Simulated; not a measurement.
# Au2As2O7, a composed functional: a self-consistent calculation at fixed positions

Program: an electronic-structure code (development build), plane waves with its own PAW datasets. The cell is a known structure type with other elements put in, then strained and with its atoms displaced. It was generated, and needn't be a real material.

## Input

Lengths are in Å, energies in eV and positions fractional. Keys for the starting density, mixing and convergence are left out.

```yaml
crystal:
  lattice:
    - [3.774637, 4.417938, 0.13264]
    - [3.733157, -4.382366, -0.120535]
    - [1.769993, -0.131262, -4.691498]
  atoms:
    - { symbol: Au, position: [0.308225, 0.662747, 0.520844] }
    - { symbol: Au, position: [0.695556, 0.313301, 0.480127] }
    - { symbol: As, position: [0.222799, 0.1973, 0.091899] }
    - { symbol: As, position: [0.778129, 0.80043, 0.920293] }
    - { symbol: O, position: [0.000365, 0.006863, 0.96949] }
    - { symbol: O, position: [0.402746, 0.415712, 0.738936] }
    - { symbol: O, position: [0.596693, 0.580618, 0.240509] }
    - { symbol: O, position: [0.378095, 0.024299, 0.310236] }
    - { symbol: O, position: [0.922585, 0.619869, 0.712383] }
    - { symbol: O, position: [0.605948, 0.917429, 0.680867] }
    - { symbol: O, position: [0.068094, 0.396889, 0.280572] }
kpoints:
  mp_grid: { grid: [3, 4, 4], shift: [0.0, 0.0, 0.0] }
magnetization:
  spin_polarized: false
scf:
  occupations: { method: gaussian, width: 0.109 }
  lower_state_search: "off"
hamiltonian:
  pseudopotentials: { kind: paw }
  xc: { exchange: rpbe, correlation: none }
basis:
  ecutwfc: 420
```

## Result

- Free energy: -39615.7163 eV per cell, -3601.4288 eV per atom (its zero depends on the PAW datasets)
- Energy extrapolated to zero smearing: -39615.7041 eV per cell
- Valence electrons: 110
- k-points at the start of the run: 26
- Spin: not polarised

Electrons near each atom are the smooth valence density's integral over a sphere (radii in Å: Au 1.40, As 1.40, O 0.95). The spheres may overlap, only waves up to 11 Å⁻¹ are summed, and the values aren't ionic charges.

| Atom | Electrons |
|---|---|
| Au 1 | 18.30 |
| Au 2 | 17.97 |
| As 3 | 15.03 |
| As 4 | 15.70 |
| O 5 | 5.81 |
| O 6 | 5.84 |
| O 7 | 5.80 |
| O 8 | 5.72 |
| O 9 | 5.59 |
| O 10 | 5.66 |
| O 11 | 5.57 |

Long-wave Fourier components of the smooth valence density, as its integral over the cell times exp(-iG·r), in electrons:

| h k l | d, Å | Re | Im |
|---|---|---|---|
| 1 0 0 | 5.569 | -8.61 | 0.02 |
| 0 1 0 | 5.411 | -8.75 | 0.92 |
| 0 0 1 | 4.688 | -10.7 | 0.20 |
| 1 -1 0 | 4.394 | 9.58 | 1.92 |
| 0 1 1 | 4.247 | 3.28 | 0.76 |
| 1 0 1 | 4.110 | 6.42 | 0.89 |
| 1 1 0 | 3.513 | -2.12 | -0.47 |
| 1 1 1 | 3.455 | -50.6 | -0.79 |
| 1 -1 -1 | 3.304 | 45.2 | -3.73 |
| 1 0 -1 | 3.223 | 28.8 | -0.06 |
| 1 -1 1 | 3.117 | 36.2 | 0.54 |
| 0 1 -1 | 3.103 | 35.2 | 0.33 |
| 2 0 0 | 2.784 | -20.7 | 0.87 |
| 0 2 1 | 2.735 | -5.91 | -1.05 |

This state isn't known to be the ground state.
